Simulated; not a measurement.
# Ca4As4Ag4, r2SCAN with spin-orbit coupling: a self-consistent calculation at fixed positions

Program: an electronic-structure code (development build), plane waves with its own PAW datasets. The cell is a known structure type with other elements put in, at an estimated volume. It was generated, and needn't be a real material.

## Input

Lengths are in Å, energies in eV and positions fractional. Keys for the starting density, mixing and convergence are left out.

```yaml
crystal:
  lattice:
    - [7.558721, 0.0, 0.0]
    - [0.0, 4.501106, 0.0]
    - [0.0, 0.0, 8.230454]
  atoms:
    - { symbol: Ca, position: [0.0173, 0.25, 0.6967] }
    - { symbol: Ca, position: [0.4827, 0.75, 0.1967] }
    - { symbol: Ca, position: [0.5173, 0.25, 0.8033] }
    - { symbol: Ca, position: [0.9827, 0.75, 0.3033] }
    - { symbol: As, position: [0.2592, 0.25, 0.3887] }
    - { symbol: As, position: [0.2408, 0.75, 0.8887] }
    - { symbol: As, position: [0.7592, 0.25, 0.1113] }
    - { symbol: As, position: [0.7408, 0.75, 0.6113] }
    - { symbol: Ag, position: [0.144, 0.25, 0.0661] }
    - { symbol: Ag, position: [0.356, 0.75, 0.5661] }
    - { symbol: Ag, position: [0.644, 0.25, 0.4339] }
    - { symbol: Ag, position: [0.856, 0.75, 0.9339] }
kpoints:
  mp_grid: { grid: [3, 4, 3], shift: [0.5, 0.5, 0.5] }
magnetization:
  noncollinear: true
  spin_orbit: true
scf:
  occupations: { method: cold, width: 0.012 }
hamiltonian:
  pseudopotentials: { kind: paw_fr }
  xc: r2scan
basis:
  ecutwfc: 500
```

## Result

- Free energy: -57125.9489 eV per cell, -4760.4957 eV per atom (its zero depends on the PAW datasets)
- Energy extrapolated to zero smearing: -57125.9489 eV per cell
- Valence electrons: 176
- k-points at the start of the run: 8
- Spin: spinor wavefunctions, with every site's spin moment under 0.01 μB

Electrons near each atom are the smooth valence density's integral over a sphere (radii in Å: Ca 1.40, As 1.40, Ag 1.40). The spheres may overlap, only waves up to 11 Å⁻¹ are summed, and the values aren't ionic charges.

| Atom | Electrons |
|---|---|
| Ca 1 | 8.37 |
| Ca 2 | 8.37 |
| Ca 3 | 8.37 |
| Ca 4 | 8.37 |
| As 5 | 14.07 |
| As 6 | 14.07 |
| As 7 | 14.07 |
| As 8 | 14.07 |
| Ag 9 | 18.04 |
| Ag 10 | 18.04 |
| Ag 11 | 18.04 |
| Ag 12 | 18.04 |

Long-wave Fourier components of the smooth valence density, as the integral over the cell of the density times exp(-iG·r), in electrons:

| h k l | d, Å | Re | Im |
|---|---|---|---|
| 1 0 1 | 5.567 | 29.6 | 0.00 |
| 1 0 -1 | 5.567 | 29.6 | 0.00 |
| 0 0 2 | 4.115 | 27.3 | 0.00 |
| 0 1 1 | 3.949 | -28.9 | 0.00 |
| 0 1 -1 | 3.949 | 28.9 | 0.00 |
| 2 0 0 | 3.779 | -33.9 | 0.00 |
| 1 0 2 | 3.614 | 9.81 | 0.00 |
| 1 0 -2 | 3.614 | -9.81 | 0.00 |
| 1 1 1 | 3.500 | -5.38 | 0.00 |
| 1 1 -1 | 3.500 | -5.38 | 0.00 |
| 1 -1 1 | 3.500 | 5.38 | 0.00 |
| 1 -1 -1 | 3.500 | 5.38 | 0.00 |
| 2 0 1 | 3.435 | -13.3 | 0.00 |
| 2 0 -1 | 3.435 | 13.3 | 0.00 |

This state isn't known to be the ground state.
